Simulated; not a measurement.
# Co2Nb2O8, PBE +U: a self-consistent calculation at fixed positions

Program: an electronic-structure code (development build), plane waves with its own PAW datasets. The cell matches entry 2002264 of the Crystallography Open Database, at 1.049 times its volume per atom.

## Input

Lengths are in Å, energies in eV and positions fractional. Keys for the starting density, mixing and convergence are left out.

```yaml
crystal:
  lattice:
    - [6.16199877, 1.90463627, 0.0]
    - [6.16199877, -1.90463627, 0.0]
    - [2.00068603, 0.0, -6.30697263]
  atoms:
    - { symbol: Co, position: [0.1947, 0.1947, 0.1998] }
    - { symbol: Co, position: [0.8053, 0.8053, 0.8002] }
    - { symbol: Nb, position: [0.1026, 0.1026, 0.7678] }
    - { symbol: Nb, position: [0.8974, 0.8974, 0.2322] }
    - { symbol: O, position: [0.263, 0.263, 0.857] }
    - { symbol: O, position: [0.737, 0.737, 0.143] }
    - { symbol: O, position: [0.36, 0.36, 0.202] }
    - { symbol: O, position: [0.64, 0.64, 0.798] }
    - { symbol: O, position: [0.059, 0.059, 0.133] }
    - { symbol: O, position: [0.941, 0.941, 0.867] }
    - { symbol: O, position: [0.137, 0.137, 0.488] }
    - { symbol: O, position: [0.863, 0.863, 0.512] }
kpoints:
  mp_grid: { grid: [5, 5, 3], shift: [0.5, 0.5, 0.5] }
magnetization:
  spin_polarized: true
scf:
  occupations: { method: fermi_dirac }
hamiltonian:
  pseudopotentials: { kind: paw }
  xc: pbe
  hubbard:
    projectors: all-electron-ortho-atomic
    sites: [{ species: Co, l: d, u_eff: 5.54 }]
basis:
  ecutwfc: 420
```

## Result

- Free energy: -23893.8983 eV per cell, -1991.1582 eV per atom (its zero depends on the PAW datasets)
- Energy extrapolated to zero smearing: -23893.8440 eV per cell
- Valence electrons: 108
- k-points at the start of the run: 38 (the crystal's symmetry wasn't imposed)
- Spin: collinear
- Total spin moment of the cell: about 4.0 μB

Electrons near each atom are the smooth valence density's integral over a sphere (radii in Å: Co 1.39, Nb 1.40, O 0.95). The spheres may overlap, only waves up to 11 Å⁻¹ are summed, and the values aren't ionic charges. The spin moments are the program's own, from other spheres that don't overlap.

| Atom | Electrons | Spin moment, μB |
|---|---|---|
| Co 1 | 17.32 | 2.09 |
| Co 2 | 17.32 | 2.09 |
| Nb 3 | 12.23 | 0.02 |
| Nb 4 | 12.23 | 0.02 |
| O 5 | 5.65 | -0.25 |
| O 6 | 5.65 | -0.25 |
| O 7 | 5.78 | -0.06 |
| O 8 | 5.78 | -0.06 |
| O 9 | 5.77 | -0.04 |
| O 10 | 5.77 | -0.04 |
| O 11 | 5.81 | -0.03 |
| O 12 | 5.81 | -0.03 |

Long-wave Fourier components of the smooth valence density, as its integral over the cell times exp(-iG·r), in electrons:

| h k l | d, Å | Re | Im |
|---|---|---|---|
| 0 0 1 | 6.307 | 18.7 | 0.00 |
| 1 1 0 | 5.874 | -24.3 | 0.00 |
| 1 1 1 | 5.143 | -3.49 | 0.00 |
| 1 1 -1 | 3.768 | -7.52 | 0.00 |
| 0 1 0 | 3.623 | 30.3 | 0.00 |
| 1 0 0 | 3.623 | 30.3 | 0.00 |
| 0 1 1 | 3.277 | -15.6 | 0.00 |
| 1 0 1 | 3.277 | -15.6 | 0.00 |
| 1 1 2 | 3.212 | 5.53 | 0.00 |
| 0 0 2 | 3.154 | -35.3 | 0.00 |
| 2 2 1 | 3.037 | 35.0 | 0.00 |
| 0 1 -1 | 3.022 | 18.2 | 0.00 |
| 1 0 -1 | 3.022 | 18.2 | 0.00 |
| 2 2 0 | 2.937 | -14.2 | 0.00 |

This state isn't known to be the ground state.
